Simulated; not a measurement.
# F6Li2Ce, PBE: a self-consistent calculation at fixed positions

Program: an electronic-structure code (development build), plane waves with its own PAW datasets. The cell is a known structure type with other elements put in, then strained and with its atoms displaced. It was generated, and needn't be a real material.

## Input

Lengths are in Å, energies in eV and positions fractional. Keys for the starting density, mixing and convergence are left out.

```yaml
crystal:
  lattice:
    - [5.18822, -0.002764, 0.005855]
    - [-2.596504, 4.491527, 0.001296]
    - [0.005479, 0.004563, 4.873908]
  atoms:
    - { symbol: F, position: [0.324173, 0.00282, 0.238236] }
    - { symbol: F, position: [0.993377, 0.33045, 0.23807] }
    - { symbol: F, position: [0.670015, 0.666451, 0.238084] }
    - { symbol: F, position: [0.003012, 0.672491, 0.760012] }
    - { symbol: F, position: [0.664884, 0.988551, 0.757941] }
    - { symbol: F, position: [0.340889, 0.34107, 0.761588] }
    - { symbol: Li, position: [0.323561, 0.663528, 0.50071] }
    - { symbol: Li, position: [0.659796, 0.32718, 0.508866] }
    - { symbol: Ce, position: [0.00229, 0.991372, 0.006984] }
kpoints:
  mp_grid: { grid: [4, 4, 4], shift: [0.0, 0.5, 0.5] }
magnetization:
  spin_polarized: false
scf:
  occupations: { method: fermi_dirac }
  lower_state_search: "off"
hamiltonian:
  pseudopotentials: { kind: paw }
  xc: pbe
basis:
  ecutwfc: 420
```

## Result

- Free energy: -11848.0619 eV per cell, -1316.4513 eV per atom (its zero depends on the PAW datasets)
- Energy extrapolated to zero smearing: -11848.0619 eV per cell
- Valence electrons: 60
- k-points at the start of the run: 32
- Spin: not polarised

Electrons near each atom are the smooth valence density's integral over a sphere (radii in Å: F 0.96, Li 1.40, Ce 1.40). The spheres may overlap, only waves up to 11 Å⁻¹ are summed, and the values aren't ionic charges.

| Atom | Electrons |
|---|---|
| F 1 | 6.77 |
| F 2 | 6.73 |
| F 3 | 6.75 |
| F 4 | 6.75 |
| F 5 | 6.73 |
| F 6 | 6.73 |
| Li 7 | 2.86 |
| Li 8 | 2.86 |
| Ce 9 | 9.93 |

Long-wave Fourier components of the smooth valence density, as its integral over the cell times exp(-iG·r), in electrons:

| h k l | d, Å | Re | Im |
|---|---|---|---|
| 0 0 1 | 4.874 | 6.02 | -0.14 |
| 1 -1 0 | 4.495 | 5.84 | -0.82 |
| 1 0 0 | 4.490 | 5.31 | -0.05 |
| 0 1 0 | 4.490 | 5.19 | 0.86 |
| 1 0 1 | 3.307 | 7.23 | -1.09 |
| 1 -1 1 | 3.306 | 6.91 | -0.56 |
| 0 1 1 | 3.305 | 6.30 | -0.10 |
| 1 -1 -1 | 3.302 | 7.80 | -0.25 |
| 0 1 -1 | 3.299 | 7.74 | 0.73 |
| 1 0 -1 | 3.298 | 7.08 | 0.94 |
| 2 -1 0 | 2.594 | -9.31 | -0.23 |
| 1 -2 0 | 2.594 | -7.77 | -0.59 |
| 1 1 0 | 2.592 | -7.56 | 0.38 |
| 0 0 2 | 2.437 | -22.3 | -0.84 |

This state isn't known to be the ground state.
